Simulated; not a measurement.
# KSbF6, a composed functional: a self-consistent calculation at fixed positions

Program: an electronic-structure code (development build), plane waves with its own PAW datasets. The cell is a known structure type with other elements put in, at an estimated volume. It was generated, and needn't be a real material.

## Input

Lengths are in Å, energies in eV and positions fractional. Keys for the starting density, mixing and convergence are left out.

```yaml
crystal:
  lattice:
    - [3.718252, 2.146729, 2.453874]
    - [-3.718252, 2.146729, 2.453874]
    - [0.0, -4.293468, 2.453874]
  atoms:
    - { symbol: K, position: [0.5, 0.50001, 0.5] }
    - { symbol: Sb, position: [0.0, 0.0, 0.0] }
    - { symbol: F, position: [0.2673, 0.2254, 0.9216] }
    - { symbol: F, position: [0.9216, 0.2673, 0.2254] }
    - { symbol: F, position: [0.2254, 0.9216, 0.2673] }
    - { symbol: F, position: [0.7327, 0.7746, 0.0784] }
    - { symbol: F, position: [0.0784, 0.7327, 0.7746] }
    - { symbol: F, position: [0.7746, 0.0784, 0.7327] }
kpoints:
  mp_grid: { grid: [4, 4, 4], shift: [0.5, 0.5, 0.5] }
magnetization:
  spin_polarized: false
scf:
  occupations: { method: fermi_dirac }
  lower_state_search: "off"
hamiltonian:
  pseudopotentials: { kind: paw }
  xc: { exchange: r2scan, correlation: pbesol }
basis:
  ecutwfc: 500
```

## Result

- Free energy: -12924.4210 eV per cell, -1615.5526 eV per atom (its zero depends on the PAW datasets)
- Energy extrapolated to zero smearing: -12924.4210 eV per cell
- Valence electrons: 66
- k-points at the start of the run: 12
- Spin: not polarised

Electrons near each atom are the smooth valence density's integral over a sphere (radii in Å: K 1.40, Sb 1.40, F 0.96). The spheres may overlap, only waves up to 11 Å⁻¹ are summed, and the values aren't ionic charges.

| Atom | Electrons |
|---|---|
| K 1 | 7.79 |
| Sb 2 | 16.97 |
| F 3 | 6.93 |
| F 4 | 6.93 |
| F 5 | 6.93 |
| F 6 | 6.93 |
| F 7 | 6.93 |
| F 8 | 6.93 |

Long-wave Fourier components of the smooth valence density, as the integral over the cell of the density times exp(-iG·r), in electrons:

| h k l | d, Å | Re | Im |
|---|---|---|---|
| 0 0 1 | 4.847 | 16.6 | 0.00 |
| 0 1 0 | 4.847 | 16.6 | 0.00 |
| 1 0 0 | 4.847 | 16.6 | 0.00 |
| 0 1 -1 | 3.718 | 16.7 | 0.00 |
| 1 0 -1 | 3.718 | 16.7 | 0.00 |
| 1 -1 0 | 3.718 | 16.7 | 0.00 |
| 0 1 1 | 3.196 | 14.2 | 0.00 |
| 1 0 1 | 3.196 | 14.2 | 0.00 |
| 1 1 0 | 3.196 | 14.2 | 0.00 |
| 1 1 -1 | 2.950 | 12.4 | 0.00 |
| 1 -1 1 | 2.950 | 12.4 | 0.00 |
| 1 -1 -1 | 2.950 | 12.4 | 0.00 |
| 1 1 1 | 2.454 | -21.8 | 0.00 |
| 0 0 2 | 2.424 | -1.95 | 0.00 |

This state isn't known to be the ground state.
